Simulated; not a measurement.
# TlS2Mo, PBE: a self-consistent calculation at fixed positions

Program: an electronic-structure code (development build), plane waves with its own PAW datasets. The cell is a known structure type with other elements put in, then strained and with its atoms displaced. It was generated, and needn't be a real material.

## Input

Lengths are in Å, energies in eV and positions fractional. Keys for the starting density, mixing and convergence are left out.

```yaml
crystal:
  lattice:
    - [3.622286, 0.033611, 0.014462]
    - [-1.782035, 3.145201, -0.045605]
    - [-1.771573, 0.945684, 7.339073]
  atoms:
    - { symbol: Tl, position: [0.203086, 0.803833, 0.516836] }
    - { symbol: S, position: [0.447295, 0.632093, 0.167301] }
    - { symbol: Mo, position: [0.99181, 0.004195, 0.985119] }
    - { symbol: S, position: [0.555453, 0.354821, 0.827454] }
kpoints:
  mp_grid: { grid: [6, 6, 3], shift: [0.5, 0.5, 0.5] }
magnetization:
  spin_polarized: true
  magnetic_field: 7.79
scf:
  occupations: { method: fermi_dirac, width: 0.0101 }
hamiltonian:
  pseudopotentials: { kind: paw }
  xc: pbe
basis:
  ecutwfc: 420
```

## Result

- Free energy: -18205.2283 eV per cell, -4551.3071 eV per atom (its zero depends on the PAW datasets)
- Energy extrapolated to zero smearing: -18205.2279 eV per cell
- Valence electrons: 39
- k-points at the start of the run: 54
- Spin: collinear
- Total spin moment of the cell: about 0.9 μB

Electrons near each atom are the smooth valence density's integral over a sphere (radii in Å: Tl 1.40, S 1.32, Mo 1.40). The spheres may overlap, only waves up to 11 Å⁻¹ are summed, and the values aren't ionic charges. The spin moments are the program's own, from other spheres that don't overlap.

| Atom | Electrons | Spin moment, μB |
|---|---|---|
| Tl 1 | 11.18 | 0.01 |
| S 2 | 5.43 | 0.01 |
| Mo 3 | 12.79 | 0.55 |
| S 4 | 5.60 | 0.01 |

Long-wave Fourier components of the smooth valence density, as its integral over the cell times exp(-iG·r), in electrons:

| h k l | d, Å | Re | Im |
|---|---|---|---|
| 0 0 1 | 7.357 | 6.10 | 2.44 |
| 0 0 2 | 3.679 | 13.4 | -0.16 |
| 0 1 0 | 3.140 | 6.82 | 6.45 |
| 1 0 0 | 3.134 | 4.77 | -6.45 |
| 1 -1 -1 | 3.079 | 9.58 | 4.89 |
| 1 0 -1 | 3.049 | 4.19 | 6.17 |
| 0 1 1 | 3.019 | 6.69 | -5.66 |
| 1 -1 0 | 3.015 | 4.03 | -3.60 |
| 0 1 -1 | 2.772 | 1.11 | -7.15 |
| 1 0 1 | 2.741 | 2.41 | 7.12 |
| 1 -1 -2 | 2.692 | -1.41 | -4.98 |
| 1 0 -2 | 2.580 | 12.1 | -6.06 |
| 1 -1 1 | 2.570 | 15.1 | 3.90 |
| 0 1 2 | 2.541 | 12.9 | 6.13 |

This state isn't known to be the ground state.
